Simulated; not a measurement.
# U4Mn8, r2SCAN: a self-consistent calculation at fixed positions

Program: an electronic-structure code (development build), plane waves with its own PAW datasets. The cell matches entry 1537900 of the Crystallography Open Database, at 1.027 times its volume per atom.

## Input

Lengths are in Å, energies in eV and positions fractional. Keys for the starting density, mixing and convergence are left out.

```yaml
crystal:
  lattice:
    - [3.6105777, 7.2211554, 3.6105777]
    - [3.6105777, 0.0, 3.6105777]
    - [-3.6105777, 0.0, 3.6105777]
  atoms:
    - { symbol: U, position: [0.0, 0.0, 0.0] }
    - { symbol: U, position: [0.5, 0.0, 0.5] }
    - { symbol: U, position: [0.25, 0.25, 0.0] }
    - { symbol: U, position: [0.75, 0.25, 0.5] }
    - { symbol: Mn, position: [0.125, 0.625, 0.5] }
    - { symbol: Mn, position: [0.625, 0.625, 0.0] }
    - { symbol: Mn, position: [0.375, 0.625, 0.75] }
    - { symbol: Mn, position: [0.875, 0.625, 0.25] }
    - { symbol: Mn, position: [0.375, 0.625, 0.25] }
    - { symbol: Mn, position: [0.875, 0.625, 0.75] }
    - { symbol: Mn, position: [0.125, 0.125, 0.5] }
    - { symbol: Mn, position: [0.625, 0.125, 0.0] }
kpoints:
  mp_grid: { grid: [3, 4, 4], shift: [0.0, 0.0, 0.5] }
magnetization:
  spin_polarized: true
scf:
  occupations: { method: methfessel_paxton, width: 0.2535 }
hamiltonian:
  pseudopotentials: { kind: paw }
  xc: r2scan
basis:
  ecutwfc: 500
```

## Result

- Free energy: -87627.6804 eV per cell, -7302.3067 eV per atom (its zero depends on the PAW datasets)
- Energy extrapolated to zero smearing: -87627.6851 eV per cell
- Valence electrons: 176
- k-points at the start of the run: 24 (the crystal's symmetry wasn't imposed)
- Spin: collinear
- Total spin moment of the cell: about 10.8 μB

Electrons near each atom are the smooth valence density's integral over a sphere (radii in Å: U 1.40, Mn 1.40). The spheres may overlap, only waves up to 11 Å⁻¹ are summed, and the values aren't ionic charges. The spin moments are the program's own, from other spheres that don't overlap.

| Atom | Electrons | Spin moment, μB |
|---|---|---|
| U 1 | 11.18 | -2.36 |
| U 2 | 11.18 | -2.36 |
| U 3 | 11.18 | -2.36 |
| U 4 | 11.18 | -2.36 |
| Mn 5 | 14.82 | 2.81 |
| Mn 6 | 14.82 | 2.81 |
| Mn 7 | 14.82 | 2.83 |
| Mn 8 | 14.82 | 2.83 |
| Mn 9 | 14.82 | 2.83 |
| Mn 10 | 14.82 | 2.83 |
| Mn 11 | 14.82 | 2.81 |
| Mn 12 | 14.82 | 2.81 |

Long-wave Fourier components of the smooth valence density, as the integral over the cell of the density times exp(-iG·r), in electrons:

| h k l | d, Å | Re | Im |
|---|---|---|---|
| 1 0 -1 | 4.169 | -17.9 | 17.9 |
| 2 1 0 | 4.169 | -17.9 | -17.9 |
| 1 0 1 | 4.169 | -17.9 | 17.9 |
| 0 1 0 | 4.169 | -17.9 | 17.9 |
| 0 0 2 | 2.553 | 15.8 | 0.00 |
| 1 -1 -1 | 2.553 | 15.8 | 0.00 |
| 3 1 1 | 2.553 | 15.8 | 0.00 |
| 3 1 -1 | 2.553 | 15.8 | 0.00 |
| 1 -1 1 | 2.553 | 15.8 | 0.00 |
| 2 2 0 | 2.553 | 15.8 | 0.00 |
| 0 1 2 | 2.177 | 28.1 | -28.1 |
| 1 2 1 | 2.177 | 28.1 | 28.1 |
| 2 1 2 | 2.177 | 28.1 | 28.1 |
| 2 1 -2 | 2.177 | 28.1 | 28.1 |

This state isn't known to be the ground state. An open f shell has many self-consistent states, and a run often ends in a higher one.
